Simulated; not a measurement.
# Ir, PBE: a self-consistent calculation at fixed positions

Program: an electronic-structure code (development build), plane waves with its own PAW datasets. The system is an isolated atom, molecule or cluster in a periodic box.

## Input

Lengths are in Å, energies in eV and positions fractional. Keys for the starting density, mixing and convergence are left out.

```yaml
crystal:
  lattice:
    - [9.106895, 0.0, 0.0]
    - [0.0, 8.707072, 0.0]
    - [0.0, 0.0, 9.499302]
  atoms:
    - { symbol: Ir, position: [0.785369, 0.832019, 0.65023] }
kpoints:
  mp_grid: { grid: [1, 1, 1], shift: [0.0, 0.0, 0.0] }
magnetization:
  spin_polarized: false
scf:
  occupations: { method: fermi_dirac }
  lower_state_search: "off"
hamiltonian:
  pseudopotentials: { kind: paw }
  xc: pbe
basis:
  ecutwfc: 420
```

## Result

- Free energy: -11927.0897 eV per cell, -11927.0897 eV per atom (its zero depends on the PAW datasets)
- Energy extrapolated to zero smearing: -11926.7578 eV per cell
- Valence electrons: 17
- k-points at the start of the run: 1
- Spin: not polarised

Electrons near each atom are the smooth valence density's integral over a sphere (radii in Å: Ir 1.40). The spheres may overlap, only waves up to 11 Å⁻¹ are summed, and the values aren't ionic charges.

| Atom | Electrons |
|---|---|
| Ir 1 | 15.28 |

Long-wave Fourier components of the smooth valence density, as its integral over the cell times exp(-iG·r), in electrons:

| h k l | d, Å | Re | Im |
|---|---|---|---|
| 0 0 1 | 9.499 | -9.37 | 12.9 |
| 1 0 0 | 9.107 | 3.50 | 15.5 |
| 0 1 0 | 8.707 | 7.78 | 13.7 |
| 1 0 1 | 6.574 | -13.8 | -5.89 |
| 1 0 -1 | 6.574 | 9.89 | -11.2 |
| 0 1 1 | 6.419 | -14.8 | -1.66 |
| 0 1 -1 | 6.419 | 6.18 | -13.5 |
| 1 1 0 | 6.293 | -11.0 | 9.95 |
| 1 -1 0 | 6.293 | 14.2 | 4.28 |
| 1 1 1 | 5.247 | -1.54 | -13.9 |
| 1 1 -1 | 5.247 | 13.7 | 2.87 |
| 1 -1 1 | 5.247 | -11.1 | 8.47 |
| 1 -1 -1 | 5.247 | -4.58 | -13.2 |
| 0 0 2 | 4.750 | -4.19 | -12.8 |

This state isn't known to be the ground state.
